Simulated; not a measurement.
# Cl8SbI3, PBE: a self-consistent calculation at fixed positions

Program: an electronic-structure code (development build), plane waves with its own PAW datasets. The cell is strained, with displaced atoms. It was generated, and needn't be a real material.

## Input

Lengths are in Å, energies in eV and positions fractional. Keys for the starting density, mixing and convergence are left out.

```yaml
crystal:
  lattice:
    - [7.077934, 0.114541, -0.080343]
    - [1.15348, 6.902084, -0.167916]
    - [0.884496, -0.077415, 7.658705]
  atoms:
    - { symbol: Cl, position: [0.489965, 0.207876, 0.935581] }
    - { symbol: Cl, position: [0.546379, 0.784508, 0.080991] }
    - { symbol: Cl, position: [0.789915, 0.182621, 0.459295] }
    - { symbol: Cl, position: [0.177652, 0.750644, 0.470166] }
    - { symbol: Cl, position: [0.72132, 0.699366, 0.401126] }
    - { symbol: Cl, position: [0.263899, 0.317457, 0.580406] }
    - { symbol: Sb, position: [0.994941, 0.477138, 0.482636] }
    - { symbol: I, position: [0.986261, 0.977785, 0.015614] }
    - { symbol: I, position: [0.676332, 0.225878, 0.139094] }
    - { symbol: I, position: [0.321417, 0.744883, 0.856208] }
    - { symbol: Cl, position: [0.080551, 0.481962, 0.210345] }
    - { symbol: Cl, position: [0.95555, 0.539834, 0.792661] }
kpoints:
  mp_grid: { grid: [3, 3, 3], shift: [0.5, 0.0, 0.5] }
magnetization:
  spin_polarized: false
scf:
  occupations: { method: fermi_dirac }
  lower_state_search: "off"
hamiltonian:
  pseudopotentials: { kind: paw }
  xc: pbe
basis:
  ecutwfc: 420
```

## Result

- Free energy: -37660.3779 eV per cell, -3138.3648 eV per atom (its zero depends on the PAW datasets)
- Energy extrapolated to zero smearing: -37660.3661 eV per cell
- Valence electrons: 122
- k-points at the start of the run: 14
- Spin: not polarised

Electrons near each atom are the smooth valence density's integral over a sphere (radii in Å: Cl 1.28, Sb 1.40, I 1.40). The spheres may overlap, only waves up to 11 Å⁻¹ are summed, and the values aren't ionic charges.

| Atom | Electrons |
|---|---|
| Cl 1 | 6.34 |
| Cl 2 | 6.09 |
| Cl 3 | 6.13 |
| Cl 4 | 6.19 |
| Cl 5 | 6.19 |
| Cl 6 | 6.30 |
| Sb 7 | 13.41 |
| I 8 | 15.11 |
| I 9 | 15.23 |
| I 10 | 14.94 |
| Cl 11 | 6.39 |
| Cl 12 | 6.22 |

Long-wave Fourier components of the smooth valence density, as its integral over the cell times exp(-iG·r), in electrons:

| h k l | d, Å | Re | Im |
|---|---|---|---|
| 0 0 1 | 7.664 | 12.9 | -6.66 |
| 1 0 0 | 6.922 | 16.8 | 2.02 |
| 0 1 0 | 6.880 | -7.18 | 2.21 |
| 1 0 1 | 5.437 | 7.20 | -0.18 |
| 1 1 0 | 5.400 | 11.4 | 9.29 |
| 0 1 -1 | 5.209 | 40.5 | 5.48 |
| 0 1 1 | 5.035 | 13.9 | 0.41 |
| 1 0 -1 | 4.882 | -36.7 | 4.13 |
| 1 1 1 | 4.538 | 35.7 | 3.66 |
| 1 -1 0 | 4.486 | -29.7 | 4.94 |
| 1 1 -1 | 4.300 | 23.2 | 4.30 |
| 1 -1 1 | 4.037 | 6.86 | -1.67 |
| 0 0 2 | 3.832 | 26.6 | 3.75 |
| 1 -1 -1 | 3.724 | 5.08 | -3.02 |

This state isn't known to be the ground state.
